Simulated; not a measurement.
# Ru2O4, PBE: a self-consistent calculation at fixed positions

Program: an electronic-structure code (development build), plane waves with its own PAW datasets. The cell is strained, with displaced atoms. It was generated, and needn't be a real material.

## Input

Lengths are in Å, energies in eV and positions fractional. Keys for the starting density, mixing and convergence are left out.

```yaml
crystal:
  lattice:
    - [4.689332, -0.038061, 0.00518]
    - [-0.038061, 4.4547, 0.118862]
    - [0.003577, 0.08207, 3.234536]
  atoms:
    - { symbol: Ru, position: [0.991615, 0.010215, 0.983931], spin: 2, spin_axis: [0.69694, 0.41568, 0.58437] }
    - { symbol: Ru, position: [0.498117, 0.511205, 0.475326], spin: 2, spin_axis: [0.52648, -0.33942, 0.77949] }
    - { symbol: O, position: [0.28747, 0.311814, 0.007978] }
    - { symbol: O, position: [0.201976, 0.819401, 0.508703] }
    - { symbol: O, position: [0.693643, 0.706973, 0.997504] }
    - { symbol: O, position: [0.783857, 0.201356, 0.493727] }
kpoints:
  mp_grid: { grid: [4, 4, 6], shift: [0.5, 0.5, 0.5] }
magnetization:
  noncollinear: true
  spin_orbit: false
scf:
  occupations: { method: fermi_dirac }
hamiltonian:
  pseudopotentials: { kind: paw }
  xc: pbe
basis:
  ecutwfc: 420
```

## Result

- Free energy: -14022.9345 eV per cell, -2337.1557 eV per atom (its zero depends on the PAW datasets)
- Energy extrapolated to zero smearing: -14022.8652 eV per cell
- Valence electrons: 56
- k-points at the start of the run: 48
- Spin: spinor wavefunctions, with every site's spin moment under 0.01 μB

Electrons near each atom are the smooth valence density's integral over a sphere (radii in Å: Ru 1.40, O 0.95). The spheres may overlap, only waves up to 11 Å⁻¹ are summed, and the values aren't ionic charges.

| Atom | Electrons |
|---|---|
| Ru 1 | 15.51 |
| Ru 2 | 15.49 |
| O 3 | 5.66 |
| O 4 | 5.63 |
| O 5 | 5.69 |
| O 6 | 5.66 |

Long-wave Fourier components of the smooth valence density, as the integral over the cell of the density times exp(-iG·r), in electrons:

| h k l | d, Å | Re | Im |
|---|---|---|---|
| 1 0 0 | 4.689 | -0.39 | 0.43 |
| 0 1 0 | 4.450 | 0.41 | 0.03 |
| 1 -1 0 | 3.255 | 21.8 | 2.27 |
| 0 0 1 | 3.231 | 0.06 | -0.63 |
| 1 1 0 | 3.201 | 21.6 | -0.89 |
| 0 1 1 | 2.682 | 10.8 | 1.50 |
| 1 0 1 | 2.664 | 12.4 | 2.53 |
| 1 0 -1 | 2.657 | 12.3 | -1.90 |
| 0 1 -1 | 2.552 | 11.1 | -2.89 |
| 2 0 0 | 2.344 | 2.44 | -0.32 |
| 1 -1 -1 | 2.336 | 12.6 | 2.29 |
| 1 1 1 | 2.320 | -12.6 | 0.26 |
| 1 -1 1 | 2.253 | 12.6 | 1.13 |
| 1 1 -1 | 2.231 | -12.3 | 0.65 |

This state isn't known to be the ground state.
